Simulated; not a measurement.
# Ag4Lu, PBE: a self-consistent calculation at fixed positions

Program: an electronic-structure code (development build), plane waves with its own PAW datasets. The cell matches entry 2105365 of the Crystallography Open Database, at 0.974 times its volume per atom.

## Input

Lengths are in Å, energies in eV and positions fractional. Keys for the starting density, mixing and convergence are left out.

```yaml
crystal:
  lattice:
    - [0.0, 0.0, 4.121098]
    - [3.305124, -3.305124, 2.060549]
    - [3.305124, 3.305124, -2.060549]
  atoms:
    - { symbol: Ag, position: [0.4, 0.8, 0.6] }
    - { symbol: Ag, position: [0.2, 0.4, 0.8] }
    - { symbol: Ag, position: [0.6, 0.2, 0.4] }
    - { symbol: Ag, position: [0.8, 0.6, 0.2] }
    - { symbol: Lu, position: [0.0, 0.0, 0.0] }
kpoints:
  mp_grid: { grid: [5, 4, 4], shift: [0.0, 0.5, 0.5] }
magnetization:
  spin_polarized: false
scf:
  occupations: { method: fermi_dirac }
  lower_state_search: "off"
hamiltonian:
  pseudopotentials: { kind: paw }
  xc: pbe
basis:
  ecutwfc: 420
```

## Result

- Free energy: -45095.6176 eV per cell, -9019.1235 eV per atom (its zero depends on the PAW datasets)
- Energy extrapolated to zero smearing: -45095.5890 eV per cell
- Valence electrons: 101
- k-points at the start of the run: 40
- Spin: not polarised

Electrons near each atom are the smooth valence density's integral over a sphere (radii in Å: Ag 1.40, Lu 1.40). The spheres may overlap, only waves up to 11 Å⁻¹ are summed, and the values aren't ionic charges.

| Atom | Electrons |
|---|---|
| Ag 1 | 18.17 |
| Ag 2 | 18.17 |
| Ag 3 | 18.17 |
| Ag 4 | 18.17 |
| Lu 5 | 22.96 |

Long-wave Fourier components of the smooth valence density, as its integral over the cell times exp(-iG·r), in electrons:

| h k l | d, Å | Re | Im |
|---|---|---|---|
| 0 0 1 | 4.674 | 5.02 | 0.00 |
| 0 1 0 | 4.674 | 5.02 | 0.00 |
| 1 0 0 | 3.497 | 4.63 | 0.00 |
| 1 0 -1 | 3.497 | 4.63 | 0.00 |
| 1 1 0 | 3.497 | 4.63 | 0.00 |
| 1 1 -1 | 3.497 | 4.64 | 0.00 |
| 0 1 1 | 3.305 | 4.57 | 0.00 |
| 0 1 -1 | 3.305 | 4.57 | 0.00 |
| 1 0 1 | 2.402 | 56.2 | 0.00 |
| 1 0 -2 | 2.402 | 4.45 | 0.00 |
| 1 1 1 | 2.402 | 4.45 | 0.00 |
| 1 1 -2 | 2.402 | 56.2 | 0.00 |
| 1 2 0 | 2.402 | 56.2 | 0.00 |
| 1 2 -1 | 2.402 | 4.45 | 0.00 |

This state isn't known to be the ground state.
